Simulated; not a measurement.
# Pr2Co2HC, a composed functional: a self-consistent calculation at fixed positions

Program: an electronic-structure code (development build), plane waves with its own PAW datasets. The cell is a known structure type with other elements put in, at an estimated volume. It was generated, and needn't be a real material.

## Input

Lengths are in Å, energies in eV and positions fractional. Keys for the starting density, mixing and convergence are left out.

```yaml
crystal:
  lattice:
    - [-2.014024, 2.982844, 4.313885]
    - [4.028048, 0.0, 0.0]
    - [2.014024, 2.982844, -4.313885]
  atoms:
    - { symbol: Pr, position: [0.19019, 0.69019, 0.80981] }
    - { symbol: Pr, position: [0.80981, 0.30981, 0.19019] }
    - { symbol: Co, position: [0.29263, 0.0, 0.29263] }
    - { symbol: Co, position: [0.70737, 0.0, 0.70737] }
    - { symbol: H, position: [0.5, 0.5, 0.5] }
    - { symbol: C, position: [0.0, 0.0, 0.0] }
kpoints:
  mp_grid: { grid: [4, 5, 4], shift: [0.5, 0.5, 0.5] }
magnetization:
  spin_polarized: false
scf:
  occupations: { method: fermi_dirac, width: 0.0189 }
  lower_state_search: "off"
hamiltonian:
  pseudopotentials: { kind: paw }
  xc: { exchange: { slater: 0.34, rpw86: 0.66 }, correlation: lyp }
basis:
  ecutwfc: 420
```

## Result

- Free energy: -24252.0392 eV per cell, -4042.0065 eV per atom (its zero depends on the PAW datasets)
- Energy extrapolated to zero smearing: -24252.0145 eV per cell
- Valence electrons: 65
- k-points at the start of the run: 26
- Spin: not polarised

Electrons near each atom are the smooth valence density's integral over a sphere (radii in Å: Pr 1.40, Co 1.39, H 0.66, C 1.06). The spheres may overlap, only waves up to 11 Å⁻¹ are summed, and the values aren't ionic charges.

| Atom | Electrons |
|---|---|
| Pr 1 | 10.53 |
| Pr 2 | 10.53 |
| Co 3 | 17.07 |
| Co 4 | 17.07 |
| H 5 | 0.51 |
| C 6 | 4.13 |

Long-wave Fourier components of the smooth valence density, as its integral over the cell times exp(-iG·r), in electrons:

| h k l | d, Å | Re | Im |
|---|---|---|---|
| 0 0 1 | 4.907 | 1.22 | 0.00 |
| 1 0 0 | 4.907 | 1.22 | 0.00 |
| 1 0 -1 | 4.314 | 21.1 | 0.00 |
| 0 1 0 | 3.650 | 24.5 | 0.00 |
| 1 -1 -1 | 3.650 | 24.5 | 0.00 |
| 0 1 1 | 3.338 | -16.6 | 0.00 |
| 1 -1 0 | 3.338 | -16.6 | 0.00 |
| 1 0 1 | 2.983 | -7.51 | 0.00 |
| 0 1 -1 | 2.640 | 3.22 | 0.00 |
| 1 1 0 | 2.640 | 3.22 | 0.00 |
| 1 -1 -2 | 2.640 | 3.22 | 0.00 |
| 2 -1 -1 | 2.640 | 3.22 | 0.00 |
| 1 0 -2 | 2.591 | -12.6 | 0.00 |
| 2 0 -1 | 2.591 | -12.6 | 0.00 |

This state isn't known to be the ground state.
